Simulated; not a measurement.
# O6Na4K2B2, r2SCAN: a self-consistent calculation at fixed positions

Program: an electronic-structure code (development build), plane waves with its own PAW datasets. The cell is a known structure type with other elements put in, at an estimated volume, with no exact symmetry. It was generated, and needn't be a real material.

## Input

Lengths are in Å, energies in eV and positions fractional. Keys for the starting density, mixing and convergence are left out.

```yaml
crystal:
  lattice:
    - [6.23482292, -0.06808403, -0.02071946]
    - [-0.06315715, 5.79507018, 0.04556173]
    - [-0.01910421, 0.04528593, 5.83668047]
  atoms:
    - { symbol: O, position: [0.250698, 0.748847, 0.039182] }
    - { symbol: O, position: [0.74897, 0.249388, 0.96098] }
    - { symbol: Na, position: [0.475961, 0.749832, 0.366231] }
    - { symbol: Na, position: [0.023928, 0.755148, 0.371142] }
    - { symbol: Na, position: [0.975832, 0.254427, 0.629473] }
    - { symbol: Na, position: [0.519658, 0.251599, 0.63336] }
    - { symbol: O, position: [0.252194, 0.962219, 0.654832] }
    - { symbol: O, position: [0.251562, 0.539013, 0.655823] }
    - { symbol: O, position: [0.752527, 0.03147, 0.346625] }
    - { symbol: O, position: [0.746704, 0.466207, 0.347454] }
    - { symbol: K, position: [0.746023, 0.749487, 0.918608] }
    - { symbol: K, position: [0.25223, 0.257506, 0.076641] }
    - { symbol: B, position: [0.250887, 0.753367, 0.797313] }
    - { symbol: B, position: [0.751792, 0.249794, 0.205443] }
kpoints:
  mp_grid: { grid: [3, 3, 3], shift: [0.5, 0.5, 0.5] }
magnetization:
  spin_polarized: false
scf:
  occupations: { method: fermi_dirac }
  lower_state_search: "off"
hamiltonian:
  pseudopotentials: { kind: paw }
  xc: r2scan
basis:
  ecutwfc: 500
```

## Result

- Free energy: -12777.3504 eV per cell, -912.6679 eV per atom (its zero depends on the PAW datasets)
- Energy extrapolated to zero smearing: -12777.3504 eV per cell
- Valence electrons: 96
- k-points at the start of the run: 14
- Spin: not polarised

Electrons near each atom are the smooth valence density's integral over a sphere (radii in Å: O 0.95, Na 1.40, K 1.40, B 1.15). The spheres may overlap, only waves up to 11 Å⁻¹ are summed, and the values aren't ionic charges.

| Atom | Electrons |
|---|---|
| O 1 | 5.81 |
| O 2 | 5.79 |
| Na 3 | 8.38 |
| Na 4 | 8.37 |
| Na 5 | 8.36 |
| Na 6 | 8.37 |
| O 7 | 5.78 |
| O 8 | 5.75 |
| O 9 | 5.75 |
| O 10 | 5.74 |
| K 11 | 7.82 |
| K 12 | 7.82 |
| B 13 | 4.46 |
| B 14 | 4.23 |

Long-wave Fourier components of the smooth valence density, as its integral over the cell times exp(-iG·r), in electrons:

| h k l | d, Å | Re | Im |
|---|---|---|---|
| 1 0 0 | 6.234 | -0.55 | -0.21 |
| 0 0 1 | 5.836 | -9.49 | 0.29 |
| 0 1 0 | 5.793 | -0.38 | 0.43 |
| 1 -1 0 | 4.290 | -10.3 | 0.33 |
| 1 0 -1 | 4.274 | -9.91 | 0.02 |
| 1 0 1 | 4.247 | 8.94 | -0.27 |
| 1 1 0 | 4.198 | 10.9 | 0.16 |
| 0 1 1 | 4.144 | 11.2 | -0.49 |
| 0 1 -1 | 4.080 | -11.8 | 0.00 |
| 1 -1 -1 | 3.483 | 4.27 | 0.88 |
| 1 -1 1 | 3.431 | 4.93 | 0.00 |
| 1 1 1 | 3.420 | -4.88 | -0.15 |
| 1 1 -1 | 3.397 | -4.90 | 0.67 |
| 2 0 0 | 3.117 | -15.2 | 0.47 |

This state isn't known to be the ground state.
